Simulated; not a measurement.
# Ca2IC, a composed functional: a self-consistent calculation at fixed positions

Program: an electronic-structure code (development build), plane waves with its own PAW datasets. The cell is a known structure type with other elements put in, then strained and with its atoms displaced. It was generated, and needn't be a real material.

## Input

Lengths are in Å, energies in eV and positions fractional. Keys for the starting density, mixing and convergence are left out.

```yaml
crystal:
  lattice:
    - [4.034326, 0.006545, -0.020409]
    - [-2.011494, 3.506467, 0.018882]
    - [-2.050299, 1.183837, 6.97821]
  atoms:
    - { symbol: Ca, position: [0.209919, 0.766629, 0.698765] }
    - { symbol: Ca, position: [0.742246, 0.210471, 0.302419] }
    - { symbol: I, position: [0.018566, 0.023857, 0.988607] }
    - { symbol: C, position: [0.495425, 0.484775, 0.510647] }
kpoints:
  mp_grid: { grid: [5, 5, 3], shift: [0.5, 0.0, 0.5] }
magnetization:
  spin_polarized: false
scf:
  occupations: { method: cold, width: 0.1829 }
  lower_state_search: "off"
hamiltonian:
  pseudopotentials: { kind: paw }
  xc: { exchange: r2scan, correlation: pbe }
basis:
  ecutwfc: 500
```

## Result

- Free energy: -11424.1716 eV per cell, -2856.0429 eV per atom (its zero depends on the PAW datasets)
- Energy extrapolated to zero smearing: -11424.1727 eV per cell
- Valence electrons: 41
- k-points at the start of the run: 38
- Spin: not polarised

Electrons near each atom are the smooth valence density's integral over a sphere (radii in Å: Ca 1.40, I 1.40, C 1.06). The spheres may overlap, only waves up to 11 Å⁻¹ are summed, and the values aren't ionic charges.

| Atom | Electrons |
|---|---|
| Ca 1 | 8.46 |
| Ca 2 | 8.40 |
| I 3 | 15.26 |
| C 4 | 3.36 |

Long-wave Fourier components of the smooth valence density, as its integral over the cell times exp(-iG·r), in electrons:

| h k l | d, Å | Re | Im |
|---|---|---|---|
| 0 0 1 | 6.965 | 5.74 | 1.38 |
| 0 0 2 | 3.482 | 4.04 | 1.34 |
| 0 1 0 | 3.458 | 10.5 | -1.80 |
| 1 -1 -1 | 3.451 | 9.01 | -0.36 |
| 1 0 0 | 3.451 | 9.61 | -1.24 |
| 0 1 1 | 3.332 | 1.76 | -1.62 |
| 1 0 -1 | 3.327 | 1.89 | -3.64 |
| 1 -1 0 | 3.301 | 2.14 | -0.74 |
| 1 -1 -2 | 2.919 | 22.3 | -0.07 |
| 0 1 -1 | 2.906 | 21.4 | -1.07 |
| 1 0 1 | 2.901 | 21.9 | 0.91 |
| 0 1 2 | 2.694 | 11.9 | 0.29 |
| 1 0 -2 | 2.693 | 12.2 | -1.84 |
| 1 -1 1 | 2.665 | 12.8 | 1.62 |

This state isn't known to be the ground state.
